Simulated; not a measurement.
# Se6P2Pd2, PBE: a self-consistent calculation at fixed positions

Program: an electronic-structure code (development build), plane waves with its own PAW datasets. The cell is a known structure type with other elements put in, then strained and with its atoms displaced. It was generated, and needn't be a real material.

## Input

Lengths are in Å, energies in eV and positions fractional. Keys for the starting density, mixing and convergence are left out.

```yaml
crystal:
  lattice:
    - [6.37022, 0.00108, -0.133327]
    - [-3.106942, 5.652706, 0.136109]
    - [-2.104099, -1.938311, 6.897933]
  atoms:
    - { symbol: Se, position: [0.082561, 0.350403, 0.197992] }
    - { symbol: Se, position: [0.927757, 0.682091, 0.806568] }
    - { symbol: Se, position: [0.28486, 0.247872, 0.748362] }
    - { symbol: Se, position: [0.703302, 0.740834, 0.260593] }
    - { symbol: Se, position: [0.499211, 0.140333, 0.278944] }
    - { symbol: Se, position: [0.488876, 0.867566, 0.723441] }
    - { symbol: P, position: [0.453532, 0.438185, 0.330199] }
    - { symbol: P, position: [0.555162, 0.578706, 0.671194] }
    - { symbol: Pd, position: [0.873121, 0.244485, 0.649799] }
    - { symbol: Pd, position: [0.11089, 0.745436, 0.330123] }
kpoints:
  mp_grid: { grid: [4, 4, 3], shift: [0.0, 0.5, 0.5] }
magnetization:
  spin_polarized: false
scf:
  occupations: { method: gaussian, width: 0.0985 }
  lower_state_search: "off"
hamiltonian:
  pseudopotentials: { kind: paw }
  xc: pbe
basis:
  ecutwfc: 420
```

## Result

- Free energy: -48269.8719 eV per cell, -4826.9872 eV per atom (its zero depends on the PAW datasets)
- Energy extrapolated to zero smearing: -48269.8418 eV per cell
- Valence electrons: 142
- k-points at the start of the run: 24
- Spin: not polarised

Electrons near each atom are the smooth valence density's integral over a sphere (radii in Å: Se 1.40, P 1.39, Pd 1.40). The spheres may overlap, only waves up to 11 Å⁻¹ are summed, and the values aren't ionic charges.

| Atom | Electrons |
|---|---|
| Se 1 | 15.20 |
| Se 2 | 15.17 |
| Se 3 | 14.98 |
| Se 4 | 15.19 |
| Se 5 | 15.08 |
| Se 6 | 15.03 |
| P 7 | 5.60 |
| P 8 | 5.32 |
| Pd 9 | 17.01 |
| Pd 10 | 17.08 |

Long-wave Fourier components of the smooth valence density, as its integral over the cell times exp(-iG·r), in electrons:

| h k l | d, Å | Re | Im |
|---|---|---|---|
| 0 0 1 | 6.876 | -17.8 | -1.16 |
| 0 1 0 | 5.459 | -2.76 | 1.31 |
| 1 -1 0 | 5.458 | -6.88 | -1.41 |
| 1 0 -1 | 5.192 | 8.38 | -2.11 |
| 1 0 0 | 5.155 | 5.90 | -0.76 |
| 0 1 -1 | 4.948 | -12.8 | -3.04 |
| 1 -1 -1 | 4.618 | 16.6 | -2.15 |
| 1 -1 1 | 3.999 | 2.76 | -0.32 |
| 0 1 1 | 3.819 | 2.34 | 5.84 |
| 1 0 -2 | 3.561 | -1.86 | 3.75 |
| 1 0 1 | 3.525 | 0.35 | -2.31 |
| 0 0 2 | 3.438 | -76.6 | 0.83 |
| 0 1 -2 | 3.325 | 26.7 | -3.31 |
| 1 1 -1 | 3.254 | -31.0 | -0.31 |

This state isn't known to be the ground state.
